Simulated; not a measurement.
# Ru8Te4, a composed functional: a self-consistent calculation at fixed positions

Program: an electronic-structure code (development build), plane waves with its own PAW datasets. The cell is a known structure type with other elements put in, then strained and with its atoms displaced. It was generated, and needn't be a real material.

## Input

Lengths are in Å, energies in eV and positions fractional. Keys for the starting density, mixing and convergence are left out.

```yaml
crystal:
  lattice:
    - [5.705088, -0.043136, 0.031413]
    - [-2.889901, 4.994543, 0.015674]
    - [0.050958, 0.05878, 9.097704]
  atoms:
    - { symbol: Ru, position: [0.967275, 0.996526, 0.969998] }
    - { symbol: Ru, position: [0.880423, 0.948209, 0.502572] }
    - { symbol: Ru, position: [0.867985, 0.663849, 0.244375] }
    - { symbol: Ru, position: [0.14372, 0.779017, 0.749146] }
    - { symbol: Ru, position: [0.275327, 0.173044, 0.231166] }
    - { symbol: Ru, position: [0.231509, 0.408018, 0.783457] }
    - { symbol: Ru, position: [0.72327, 0.083994, 0.219722] }
    - { symbol: Ru, position: [0.630502, 0.784933, 0.772798] }
    - { symbol: Te, position: [0.282101, 0.679237, 0.042969] }
    - { symbol: Te, position: [0.658498, 0.34808, 0.593509] }
    - { symbol: Te, position: [0.381921, 0.675018, 0.43471] }
    - { symbol: Te, position: [0.763484, 0.42975, 0.92417] }
kpoints:
  mp_grid: { grid: [4, 4, 2], shift: [0.5, 0.0, 0.0] }
magnetization:
  spin_polarized: false
scf:
  occupations: { method: gaussian, width: 0.2386 }
  lower_state_search: "off"
hamiltonian:
  pseudopotentials: { kind: paw }
  xc: { exchange: { pbe: 0.66, b88: 0.34 }, correlation: vwn5 }
basis:
  ecutwfc: 420
```

## Result

- Free energy: -75647.3891 eV per cell, -6303.9491 eV per atom (its zero depends on the PAW datasets)
- Energy extrapolated to zero smearing: -75647.1161 eV per cell
- Valence electrons: 192
- k-points at the start of the run: 16
- Spin: not polarised

Electrons near each atom are the smooth valence density's integral over a sphere (radii in Å: Ru 1.40, Te 1.40). The spheres may overlap, only waves up to 11 Å⁻¹ are summed, and the values aren't ionic charges.

| Atom | Electrons |
|---|---|
| Ru 1 | 15.04 |
| Ru 2 | 14.90 |
| Ru 3 | 14.82 |
| Ru 4 | 15.13 |
| Ru 5 | 14.78 |
| Ru 6 | 15.36 |
| Ru 7 | 14.84 |
| Ru 8 | 15.38 |
| Te 9 | 14.10 |
| Te 10 | 13.97 |
| Te 11 | 14.05 |
| Te 12 | 14.17 |

Long-wave Fourier components of the smooth valence density, as its integral over the cell times exp(-iG·r), in electrons:

| h k l | d, Å | Re | Im |
|---|---|---|---|
| 0 0 1 | 9.097 | 11.6 | 8.08 |
| 1 -1 0 | 4.981 | 10.6 | 7.29 |
| 0 1 0 | 4.972 | 0.36 | 23.2 |
| 1 0 0 | 4.916 | 9.88 | 9.84 |
| 0 0 2 | 4.548 | -17.9 | 5.69 |
| 0 1 1 | 4.387 | -11.9 | -19.3 |
| 1 -1 1 | 4.375 | -9.80 | -2.56 |
| 1 -1 -1 | 4.363 | -0.69 | -1.78 |
| 1 0 1 | 4.354 | 17.5 | -7.97 |
| 0 1 -1 | 4.340 | 6.45 | 16.6 |
| 1 0 -1 | 4.296 | 9.92 | -7.46 |
| 0 1 2 | 3.378 | -8.65 | -4.92 |
| 1 0 2 | 3.366 | 7.20 | 12.3 |
| 1 -1 2 | 3.364 | -13.8 | 18.2 |

This state isn't known to be the ground state.
